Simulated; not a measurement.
# Os4S8, PBE: a self-consistent calculation at fixed positions

Program: an electronic-structure code (development build), plane waves with its own PAW datasets. The cell is strained, with displaced atoms. It was generated, and needn't be a real material.

## Input

Lengths are in Å, energies in eV and positions fractional. Keys for the starting density, mixing and convergence are left out.

```yaml
crystal:
  lattice:
    - [5.552982, 0.102677, 0.039927]
    - [0.102677, 5.644898, 0.071438]
    - [0.039927, 0.071438, 5.784006]
  atoms:
    - { symbol: Os, position: [0.013862, 0.993561, 0.020637] }
    - { symbol: Os, position: [0.500112, 0.988088, 0.513539] }
    - { symbol: Os, position: [0.496899, 0.514839, 0.01437] }
    - { symbol: Os, position: [0.976238, 0.506496, 0.494033] }
    - { symbol: S, position: [0.374508, 0.394747, 0.364061] }
    - { symbol: S, position: [0.141746, 0.614263, 0.899088] }
    - { symbol: S, position: [0.886177, 0.127112, 0.593721] }
    - { symbol: S, position: [0.615889, 0.889701, 0.118358] }
    - { symbol: S, position: [0.627898, 0.604062, 0.587452] }
    - { symbol: S, position: [0.877519, 0.369726, 0.110573] }
    - { symbol: S, position: [0.134292, 0.857474, 0.37329] }
    - { symbol: S, position: [0.406544, 0.118595, 0.894307] }
kpoints:
  mp_grid: { grid: [3, 3, 3], shift: [0.5, 0.5, 0.0] }
magnetization:
  spin_polarized: false
scf:
  occupations: { method: fermi_dirac }
  lower_state_search: "off"
hamiltonian:
  pseudopotentials: { kind: paw }
  xc: pbe
basis:
  ecutwfc: 420
```

## Result

- Free energy: -52756.3477 eV per cell, -4396.3623 eV per atom (its zero depends on the PAW datasets)
- Energy extrapolated to zero smearing: -52756.3315 eV per cell
- Valence electrons: 112
- k-points at the start of the run: 14
- Spin: not polarised

Electrons near each atom are the smooth valence density's integral over a sphere (radii in Å: Os 1.40, S 1.32). The spheres may overlap, only waves up to 11 Å⁻¹ are summed, and the values aren't ionic charges.

| Atom | Electrons |
|---|---|
| Os 1 | 15.20 |
| Os 2 | 15.15 |
| Os 3 | 15.44 |
| Os 4 | 15.47 |
| S 5 | 5.70 |
| S 6 | 5.75 |
| S 7 | 5.58 |
| S 8 | 5.73 |
| S 9 | 5.98 |
| S 10 | 5.68 |
| S 11 | 5.77 |
| S 12 | 5.67 |

Long-wave Fourier components of the smooth valence density, as the integral over the cell of the density times exp(-iG·r), in electrons:

| h k l | d, Å | Re | Im |
|---|---|---|---|
| 0 0 1 | 5.782 | 0.10 | -4.68 |
| 0 1 0 | 5.641 | -0.86 | 3.13 |
| 1 0 0 | 5.550 | -1.12 | 0.36 |
| 0 1 1 | 4.088 | 1.43 | 0.76 |
| 1 0 1 | 4.031 | -1.18 | -5.57 |
| 1 1 0 | 4.030 | 1.22 | -2.92 |
| 0 1 -1 | 3.989 | 0.01 | -1.50 |
| 1 0 -1 | 3.977 | -0.12 | -1.97 |
| 1 -1 0 | 3.886 | -1.68 | -0.63 |
| 1 1 1 | 3.349 | 30.6 | -1.11 |
| 1 1 -1 | 3.265 | 29.9 | 4.81 |
| 1 -1 -1 | 3.237 | 29.1 | 3.94 |
| 1 -1 1 | 3.214 | 29.1 | -1.73 |
| 0 0 2 | 2.891 | 37.9 | -4.46 |

This state isn't known to be the ground state.
